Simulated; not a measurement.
# ThCl6Cs2, r2SCAN: a self-consistent calculation at fixed positions

Program: an electronic-structure code (development build), plane waves with its own PAW datasets. The cell matches entry 2310668 of the Crystallography Open Database, at 1.038 times its volume per atom.

## Input

Lengths are in Å, energies in eV and positions fractional. Keys for the starting density, mixing and convergence are left out.

```yaml
crystal:
  lattice:
    - [7.71024, 0.0, 0.0]
    - [-3.85512, 6.677266, 0.0]
    - [0.0, 0.0, 6.11432]
  atoms:
    - { symbol: Th, position: [0.0, 0.0, 0.0] }
    - { symbol: Cl, position: [0.178, 0.822, 0.256] }
    - { symbol: Cl, position: [0.178, 0.356, 0.256] }
    - { symbol: Cl, position: [0.644, 0.822, 0.256] }
    - { symbol: Cl, position: [0.822, 0.178, 0.744] }
    - { symbol: Cl, position: [0.356, 0.178, 0.744] }
    - { symbol: Cl, position: [0.822, 0.644, 0.744] }
    - { symbol: Cs, position: [0.3333, 0.6667, 0.75] }
    - { symbol: Cs, position: [0.6667, 0.3333, 0.25] }
kpoints:
  mp_grid: { grid: [3, 3, 3], shift: [0.0, 0.0, 0.5] }
magnetization:
  spin_polarized: false
scf:
  occupations: { method: fermi_dirac }
  lower_state_search: "off"
hamiltonian:
  pseudopotentials: { kind: paw }
  xc: r2scan
basis:
  ecutwfc: 500
```

## Result

- Free energy: -31139.2681 eV per cell, -3459.9187 eV per atom (its zero depends on the PAW datasets)
- Energy extrapolated to zero smearing: -31139.2681 eV per cell
- Valence electrons: 72
- k-points at the start of the run: 10
- Spin: not polarised

Electrons near each atom are the smooth valence density's integral over a sphere (radii in Å: Th 1.40, Cl 1.28, Cs 1.40). The spheres may overlap, only waves up to 11 Å⁻¹ are summed, and the values aren't ionic charges.

| Atom | Electrons |
|---|---|
| Th 1 | 8.29 |
| Cl 2 | 6.20 |
| Cl 3 | 6.20 |
| Cl 4 | 6.20 |
| Cl 5 | 6.20 |
| Cl 6 | 6.20 |
| Cl 7 | 6.20 |
| Cs 8 | 6.67 |
| Cs 9 | 6.67 |

Long-wave Fourier components of the smooth valence density, as its integral over the cell times exp(-iG·r), in electrons:

| h k l | d, Å | Re | Im |
|---|---|---|---|
| 0 1 0 | 6.677 | 5.22 | 0.00 |
| 1 0 0 | 6.677 | 5.22 | 0.00 |
| 1 -1 0 | 6.677 | 5.22 | 0.00 |
| 0 0 1 | 6.114 | 7.14 | 0.00 |
| 0 1 1 | 4.509 | 7.99 | 0.00 |
| 0 1 -1 | 4.509 | 5.00 | 0.00 |
| 1 0 1 | 4.509 | 5.00 | 0.00 |
| 1 0 -1 | 4.509 | 7.99 | 0.00 |
| 1 -1 1 | 4.509 | 7.99 | 0.00 |
| 1 -1 -1 | 4.509 | 5.00 | 0.00 |
| 1 1 0 | 3.855 | 5.45 | 0.00 |
| 1 -2 0 | 3.855 | 5.45 | 0.00 |
| 2 -1 0 | 3.855 | 5.45 | 0.00 |
| 0 2 0 | 3.339 | -11.1 | 0.00 |

This state isn't known to be the ground state.
